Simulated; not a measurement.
# Pb2Ti2O6, PBE +U: a self-consistent calculation at fixed positions

Program: an electronic-structure code (development build), plane waves with its own PAW datasets. The cell matches entry 9011191 of the Crystallography Open Database, at 0.981 times its volume per atom.

## Input

Lengths are in Å, energies in eV and positions fractional. Keys for the starting density, mixing and convergence are left out.

```yaml
crystal:
  lattice:
    - [3.87417657, 0.0, 0.0]
    - [0.0, 3.87417657, 0.0]
    - [0.0, 0.0, 8.28094064]
  atoms:
    - { symbol: Pb, position: [0.0, 0.0, 0.0] }
    - { symbol: Pb, position: [0.0, 0.0, 0.5] }
    - { symbol: Ti, position: [0.5, 0.5, 0.2705] }
    - { symbol: Ti, position: [0.5, 0.5, 0.7705] }
    - { symbol: O, position: [0.5, 0.5, 0.0574] }
    - { symbol: O, position: [0.5, 0.5, 0.5574] }
    - { symbol: O, position: [0.5, 0.0, 0.3104] }
    - { symbol: O, position: [0.5, 0.0, 0.8104] }
    - { symbol: O, position: [0.0, 0.5, 0.3104] }
    - { symbol: O, position: [0.0, 0.5, 0.8104] }
kpoints:
  mp_grid: { grid: [5, 5, 2], shift: [0.5, 0.5, 0.0] }
magnetization:
  spin_polarized: true
scf:
  occupations: { method: gaussian, width: 0.0364 }
hamiltonian:
  pseudopotentials: { kind: paw }
  xc: pbe
  hubbard:
    projectors: all-electron-ortho-atomic
    sites: [{ species: Ti, l: d, u_eff: 1.55 }]
basis:
  ecutwfc: 420
```

## Result

- Free energy: -32222.1004 eV per cell, -3222.2100 eV per atom (its zero depends on the PAW datasets)
- Energy extrapolated to zero smearing: -32222.1004 eV per cell
- Valence electrons: 88
- k-points at the start of the run: 12
- Spin: collinear, with every site's spin moment under 0.01 μB

Electrons near each atom are the smooth valence density's integral over a sphere (radii in Å: Pb 1.40, Ti 1.40, O 0.95). The spheres may overlap, only waves up to 11 Å⁻¹ are summed, and the values aren't ionic charges.

| Atom | Electrons |
|---|---|
| Pb 1 | 11.87 |
| Pb 2 | 11.87 |
| Ti 3 | 12.10 |
| Ti 4 | 12.10 |
| O 5 | 5.71 |
| O 6 | 5.71 |
| O 7 | 5.73 |
| O 8 | 5.73 |
| O 9 | 5.73 |
| O 10 | 5.73 |

Long-wave Fourier components of the smooth valence density, as its integral over the cell times exp(-iG·r), in electrons:

| h k l | d, Å | Re | Im |
|---|---|---|---|
| 0 0 2 | 4.141 | -5.00 | 11.8 |
| 0 1 0 | 3.874 | -8.63 | 0.00 |
| 1 0 0 | 3.874 | -8.63 | 0.00 |
| 0 1 2 | 2.829 | 20.8 | 2.22 |
| 0 1 -2 | 2.829 | 20.8 | -2.22 |
| 1 0 2 | 2.829 | 20.8 | 2.22 |
| 1 0 -2 | 2.829 | 20.8 | -2.22 |
| 1 1 0 | 2.740 | 18.3 | 0.00 |
| 1 -1 0 | 2.740 | 18.3 | 0.00 |
| 1 1 2 | 2.285 | 15.6 | -11.9 |
| 1 1 -2 | 2.285 | 15.6 | 11.9 |
| 1 -1 2 | 2.285 | 15.6 | -11.9 |
| 1 -1 -2 | 2.285 | 15.6 | 11.9 |
| 0 0 4 | 2.070 | 19.2 | -24.1 |

This state isn't known to be the ground state.
